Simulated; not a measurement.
# N2CuI2, r2SCAN: a self-consistent calculation at fixed positions

Program: an electronic-structure code (development build), plane waves with its own PAW datasets. The cell is a known structure type with other elements put in, at an estimated volume. It was generated, and needn't be a real material.

## Input

Lengths are in Å, energies in eV and positions fractional. Keys for the starting density, mixing and convergence are left out.

```yaml
crystal:
  lattice:
    - [0.0, 3.75677, 0.0]
    - [4.799995, 0.0, 0.0]
    - [2.399998, 1.878385, -6.158396]
  atoms:
    - { symbol: "N", position: [0.2869, 0.7869, 0.4262] }
    - { symbol: "N", position: [0.7131, 0.2131, 0.5738] }
    - { symbol: Cu, position: [0.0, 0.5, 0.0] }
    - { symbol: I, position: [0.3577, 0.3577, 0.2846] }
    - { symbol: I, position: [0.6423, 0.6423, 0.7154] }
kpoints:
  mp_grid: { grid: [5, 4, 3], shift: [0.5, 0.0, 0.5] }
magnetization:
  spin_polarized: false
scf:
  occupations: { method: gaussian, width: 0.0577 }
  lower_state_search: "off"
hamiltonian:
  pseudopotentials: { kind: paw }
  xc: r2scan
basis:
  ecutwfc: 500
```

## Result

- Free energy: -22446.3209 eV per cell, -4489.2642 eV per atom (its zero depends on the PAW datasets)
- Energy extrapolated to zero smearing: -22446.3163 eV per cell
- Valence electrons: 63
- k-points at the start of the run: 31
- Spin: not polarised

Electrons near each atom are the smooth valence density's integral over a sphere (radii in Å: N 1.02, Cu 1.40, I 1.40). The spheres may overlap, only waves up to 11 Å⁻¹ are summed, and the values aren't ionic charges.

| Atom | Electrons |
|---|---|
| N 1 | 4.37 |
| N 2 | 4.37 |
| Cu 3 | 18.56 |
| I 4 | 14.95 |
| I 5 | 14.95 |

Long-wave Fourier components of the smooth valence density, as its integral over the cell times exp(-iG·r), in electrons:

| h k l | d, Å | Re | Im |
|---|---|---|---|
| 0 0 1 | 6.158 | 3.14 | 0.00 |
| 0 1 1 | 4.472 | -30.9 | 0.00 |
| 0 1 0 | 4.472 | -30.9 | 0.00 |
| 1 0 0 | 3.593 | -0.46 | 0.00 |
| 1 0 1 | 3.593 | -0.46 | 0.00 |
| 0 1 2 | 3.120 | -0.81 | 0.00 |
| 0 1 -1 | 3.120 | -0.81 | 0.00 |
| 0 0 2 | 3.079 | 0.10 | 0.00 |
| 1 1 1 | 2.958 | -1.26 | 0.00 |
| 1 -1 0 | 2.958 | -1.26 | 0.00 |
| 1 0 2 | 2.772 | 34.5 | 0.00 |
| 1 0 -1 | 2.772 | 34.5 | 0.00 |
| 1 1 0 | 2.667 | -12.4 | 0.00 |
| 1 1 2 | 2.667 | -12.4 | 0.00 |

This state isn't known to be the ground state.
